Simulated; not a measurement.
# Zn4C6Ca4Ni2, PBE: a self-consistent calculation at fixed positions

Program: an electronic-structure code (development build), plane waves with its own PAW datasets. The cell is a known structure type with other elements put in, at an estimated volume. It was generated, and needn't be a real material.

## Input

Lengths are in Å, energies in eV and positions fractional. Keys for the starting density, mixing and convergence are left out.

```yaml
crystal:
  lattice:
    - [1.836349, 3.180649, 0.0]
    - [-1.836349, 3.180649, 0.0]
    - [0.0, 0.0, 19.475826]
  atoms:
    - { symbol: Zn, position: [0.3333, 0.3334, 0.5421] }
    - { symbol: Zn, position: [0.6666, 0.6667, 0.0421] }
    - { symbol: Zn, position: [0.3333, 0.3334, 0.9579] }
    - { symbol: Zn, position: [0.6667, 0.6667, 0.4579] }
    - { symbol: C, position: [0.3333, 0.3334, 0.75] }
    - { symbol: C, position: [0.6666, 0.6667, 0.25] }
    - { symbol: Ca, position: [0.0, 0.0, 0.6582] }
    - { symbol: Ca, position: [0.0, 0.0, 0.1582] }
    - { symbol: Ca, position: [0.0, 0.0, 0.8418] }
    - { symbol: Ca, position: [0.0, 0.0, 0.3418] }
    - { symbol: C, position: [0.3333, 0.3334, 0.076] }
    - { symbol: C, position: [0.6666, 0.6667, 0.576] }
    - { symbol: C, position: [0.3333, 0.3334, 0.424] }
    - { symbol: C, position: [0.6667, 0.6667, 0.924] }
    - { symbol: Ni, position: [0.3333, 0.3334, 0.25] }
    - { symbol: Ni, position: [0.6666, 0.6667, 0.75] }
kpoints:
  mp_grid: { grid: [6, 6, 1], shift: [0.0, 0.0, 0.5] }
magnetization:
  spin_polarized: false
scf:
  occupations: { method: fermi_dirac }
  lower_state_search: "off"
hamiltonian:
  pseudopotentials: { kind: paw }
  xc: pbe
basis:
  ecutwfc: 420
```

## Result

- Free energy: -33720.7261 eV per cell, -2107.5454 eV per atom (its zero depends on the PAW datasets)
- Energy extrapolated to zero smearing: -33720.5186 eV per cell
- Valence electrons: 148
- k-points at the start of the run: 20
- Spin: not polarised

Electrons near each atom are the smooth valence density's integral over a sphere (radii in Å: Zn 1.40, C 1.06, Ca 1.40, Ni 1.38). The spheres may overlap, only waves up to 11 Å⁻¹ are summed, and the values aren't ionic charges.

| Atom | Electrons |
|---|---|
| Zn 1 | 11.49 |
| Zn 2 | 11.49 |
| Zn 3 | 11.49 |
| Zn 4 | 11.49 |
| C 5 | 3.51 |
| C 6 | 3.51 |
| Ca 7 | 8.61 |
| Ca 8 | 8.61 |
| Ca 9 | 8.61 |
| Ca 10 | 8.61 |
| C 11 | 3.50 |
| C 12 | 3.50 |
| C 13 | 3.50 |
| C 14 | 3.50 |
| Ni 15 | 17.80 |
| Ni 16 | 17.80 |

Long-wave Fourier components of the smooth valence density, as its integral over the cell times exp(-iG·r), in electrons:

| h k l | d, Å | Re | Im |
|---|---|---|---|
| 0 0 2 | 9.738 | -9.02 | 0.00 |
| 0 0 4 | 4.869 | 33.5 | 0.00 |
| 0 0 6 | 3.246 | -21.0 | 0.00 |
| 0 1 0 | 3.181 | -15.1 | 0.01 |
| 1 0 0 | 3.181 | -15.1 | -0.01 |
| 1 1 0 | 3.181 | -15.1 | 0.00 |
| 0 1 1 | 3.139 | -16.0 | 0.01 |
| 0 1 -1 | 3.139 | 16.0 | -0.01 |
| 1 0 1 | 3.139 | -16.0 | -0.01 |
| 1 0 -1 | 3.139 | 16.0 | 0.00 |
| 1 1 1 | 3.139 | 16.0 | 0.00 |
| 1 1 -1 | 3.139 | -16.0 | 0.00 |
| 0 1 2 | 3.023 | -10.5 | 0.00 |
| 0 1 -2 | 3.023 | -10.5 | 0.00 |

This state isn't known to be the ground state.
